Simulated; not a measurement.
# Mg2Sb2Eu, HSE06: a self-consistent calculation at fixed positions

Program: an electronic-structure code (development build), plane waves with its own PAW datasets. The cell is strained, with displaced atoms. It was generated, and needn't be a real material.

## Input

Lengths are in Å, energies in eV and positions fractional. Keys for the starting density, mixing and convergence are left out.

```yaml
crystal:
  lattice:
    - [4.677079, 0.01059, -0.012086]
    - [-2.329368, 4.026879, -0.000941]
    - [-0.019883, -0.013268, 7.680655]
  atoms:
    - { symbol: Mg, position: [0.316549, 0.61923, 0.58544] }
    - { symbol: Mg, position: [0.648335, 0.329556, 0.37023] }
    - { symbol: Sb, position: [0.695063, 0.345107, 0.756337] }
    - { symbol: Sb, position: [0.316866, 0.676248, 0.266324] }
    - { symbol: Eu, position: [0.019215, 0.992125, 0.005397], spin: 7.0 }
kpoints:
  mp_grid: { grid: [3, 3, 1], shift: [0, 0, 0] }
magnetization:
  spin_polarized: true
scf:
  occupations: { method: fermi_dirac }
hamiltonian:
  pseudopotentials: { kind: paw }
  xc: hse06
basis:
  ecutwfc: 420
```

## Result

The hybrid ran on the mesh above. Its free energy and density were then corrected to a 5×5×3 mesh, by adding the change that a PBE run showed between the two meshes.

- Free energy: -25598.1544 eV per cell, -5119.6309 eV per atom (its zero depends on the PAW datasets)
- Valence electrons: 67
- k-points at the start of the run: 5
- Spin: collinear
- Total spin moment of the cell: about 7.0 μB

Electrons near each atom are the smooth valence density's integral over a sphere (radii in Å: Mg 1.40, Sb 1.40, Eu 1.40). The spheres may overlap, only waves up to 11 Å⁻¹ are summed, and the values aren't ionic charges. The spin moments are the program's own, from other spheres that don't overlap.

| Atom | Electrons | Spin moment, μB |
|---|---|---|
| Mg 1 | 9.02 | 0.00 |
| Mg 2 | 8.94 | 0.00 |
| Sb 3 | 13.24 | -0.02 |
| Sb 4 | 13.40 | -0.01 |
| Eu 5 | 14.83 | 6.94 |

Long-wave Fourier components of the smooth valence density, as its integral over the cell times exp(-iG·r), in electrons:

| h k l | d, Å | Re | Im |
|---|---|---|---|
| 0 0 1 | 7.681 | 0.07 | -2.37 |
| 1 0 0 | 4.054 | -4.24 | -2.05 |
| 1 -1 0 | 4.038 | -7.54 | -2.14 |
| 0 1 0 | 4.032 | -8.73 | -0.17 |
| 0 0 2 | 3.840 | -6.25 | 3.17 |
| 1 0 -1 | 3.594 | 28.3 | -0.28 |
| 1 -1 -1 | 3.578 | 8.35 | -5.64 |
| 1 0 1 | 3.576 | 6.14 | 3.82 |
| 0 1 -1 | 3.575 | 8.61 | 1.16 |
| 1 -1 1 | 3.570 | 23.1 | -3.32 |
| 0 1 1 | 3.565 | 28.7 | -2.36 |
| 1 0 -2 | 2.797 | 24.3 | -1.51 |
| 1 -1 -2 | 2.787 | 7.24 | 5.34 |
| 0 1 -2 | 2.786 | 6.17 | 3.25 |

This state isn't known to be the ground state.
